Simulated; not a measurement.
# NiO2Tl2, PBE0: a self-consistent calculation at fixed positions

Program: an electronic-structure code (development build), plane waves with its own PAW datasets. The cell is a known structure type with other elements put in, then strained and with its atoms displaced. It was generated, and needn't be a real material.

## Input

Lengths are in Å, energies in eV and positions fractional. Keys for the starting density, mixing and convergence are left out.

```yaml
crystal:
  lattice:
    - [0.006025, 3.337945, -0.035593]
    - [2.782487, -1.663754, -0.01827]
    - [-0.810745, 1.765292, -8.985568]
  atoms:
    - { symbol: Ni, position: [0.982513, 0.993089, 0.001729], spin: 2.0 }
    - { symbol: O, position: [0.386836, 0.657449, 0.861721] }
    - { symbol: O, position: [0.664228, 0.398645, 0.126835] }
    - { symbol: Tl, position: [0.807188, 0.241619, 0.642906] }
    - { symbol: Tl, position: [0.191343, 0.762051, 0.356218] }
kpoints:
  mp_grid: { grid: [4, 4, 1], shift: [0, 0, 0] }
magnetization:
  spin_polarized: true
scf:
  occupations: { method: fermi_dirac }
hamiltonian:
  pseudopotentials: { kind: paw }
  xc: pbe0
basis:
  ecutwfc: 420
```

## Result

The hybrid ran on the mesh above. Its free energy and density were then corrected to a 6×6×2 mesh, by adding the change that a PBE run showed between the two meshes.

- Free energy: -29858.6398 eV per cell, -5971.7280 eV per atom (its zero depends on the PAW datasets)
- Valence electrons: 56
- k-points at the start of the run: 10
- Spin: collinear
- Total spin moment of the cell: about 1.8 μB

Electrons near each atom are the smooth valence density's integral over a sphere (radii in Å: Ni 1.38, O 0.95, Tl 1.40). The spheres may overlap, only waves up to 11 Å⁻¹ are summed, and the values aren't ionic charges. The spin moments are the program's own, from other spheres that don't overlap.

| Atom | Electrons | Spin moment, μB |
|---|---|---|
| Ni 1 | 17.01 | 1.69 |
| O 2 | 5.51 | -0.06 |
| O 3 | 5.54 | -0.03 |
| Tl 4 | 11.25 | 0.01 |
| Tl 5 | 11.25 | 0.01 |

Long-wave Fourier components of the smooth valence density, as its integral over the cell times exp(-iG·r), in electrons:

| h k l | d, Å | Re | Im |
|---|---|---|---|
| 0 0 1 | 8.976 | 10.4 | 0.06 |
| 0 0 2 | 4.488 | 10.2 | -0.44 |
| 0 0 3 | 2.992 | 18.4 | -1.12 |
| 1 -1 1 | 2.844 | 9.19 | 0.41 |
| 1 0 0 | 2.841 | 12.2 | 2.36 |
| 1 0 1 | 2.822 | 1.81 | 1.07 |
| 1 -1 0 | 2.793 | 0.38 | 0.65 |
| 0 1 0 | 2.777 | 7.97 | 1.58 |
| 0 1 -1 | 2.713 | 3.26 | 0.70 |
| 1 -1 2 | 2.636 | 11.8 | 0.03 |
| 1 0 -1 | 2.608 | 10.4 | 3.10 |
| 0 1 1 | 2.597 | 13.2 | 1.46 |
| 1 0 2 | 2.565 | 28.4 | 0.62 |
| 1 -1 -1 | 2.519 | 27.4 | 0.96 |

This state isn't known to be the ground state.
